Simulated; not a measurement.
# F4Cs2Ag, r2SCAN: a self-consistent calculation at fixed positions

Program: an electronic-structure code (development build), plane waves with its own PAW datasets. The cell matches entry 1509284 of the Crystallography Open Database, at 1.012 times its volume per atom.

## Input

Lengths are in Å, energies in eV and positions fractional. Keys for the starting density, mixing and convergence are left out.

```yaml
crystal:
  lattice:
    - [0.0, 4.599407, 0.0]
    - [4.599407, 0.0, 0.0]
    - [2.299703, 2.299703, -7.124512]
  atoms:
    - { symbol: F, position: [0.15, 0.15, 0.7] }
    - { symbol: F, position: [0.85, 0.85, 0.3] }
    - { symbol: Cs, position: [0.36, 0.36, 0.28] }
    - { symbol: Cs, position: [0.64, 0.64, 0.72] }
    - { symbol: F, position: [0.5, 0.0, 0.0] }
    - { symbol: F, position: [0.0, 0.5, 0.0] }
    - { symbol: Ag, position: [0.0, 0.0, 0.0] }
kpoints:
  mp_grid: { grid: [4, 4, 3], shift: [0.5, 0.5, 0.0] }
magnetization:
  spin_polarized: false
scf:
  occupations: { method: gaussian, width: 0.0941 }
  lower_state_search: "off"
hamiltonian:
  pseudopotentials: { kind: paw }
  xc: r2scan
basis:
  ecutwfc: 500
```

## Result

- Free energy: -22219.2006 eV per cell, -3174.1715 eV per atom (its zero depends on the PAW datasets)
- Energy extrapolated to zero smearing: -22219.1772 eV per cell
- Valence electrons: 65
- k-points at the start of the run: 16
- Spin: not polarised

Electrons near each atom are the smooth valence density's integral over a sphere (radii in Å: F 0.96, Cs 1.40, Ag 1.40). The spheres may overlap, only waves up to 11 Å⁻¹ are summed, and the values aren't ionic charges.

| Atom | Electrons |
|---|---|
| F 1 | 6.68 |
| F 2 | 6.68 |
| Cs 3 | 6.69 |
| Cs 4 | 6.69 |
| F 5 | 6.68 |
| F 6 | 6.68 |
| Ag 7 | 17.86 |

Long-wave Fourier components of the smooth valence density, as its integral over the cell times exp(-iG·r), in electrons:

| h k l | d, Å | Re | Im |
|---|---|---|---|
| 0 0 1 | 7.125 | 24.1 | 0.00 |
| 0 1 0 | 4.377 | 16.2 | 0.00 |
| 1 0 0 | 4.377 | 16.2 | 0.00 |
| 0 1 1 | 4.377 | 16.2 | 0.00 |
| 1 0 1 | 4.377 | 16.2 | 0.00 |
| 0 0 2 | 3.562 | 8.65 | 0.00 |
| 0 1 2 | 3.304 | 8.56 | 0.00 |
| 0 1 -1 | 3.304 | 8.56 | 0.00 |
| 1 0 2 | 3.304 | 8.56 | 0.00 |
| 1 0 -1 | 3.304 | 8.56 | 0.00 |
| 1 1 1 | 3.252 | 20.2 | 0.00 |
| 1 -1 0 | 3.252 | 20.2 | 0.00 |
| 1 1 0 | 2.959 | -3.11 | 0.00 |
| 1 1 2 | 2.959 | -3.11 | 0.00 |

This state isn't known to be the ground state.
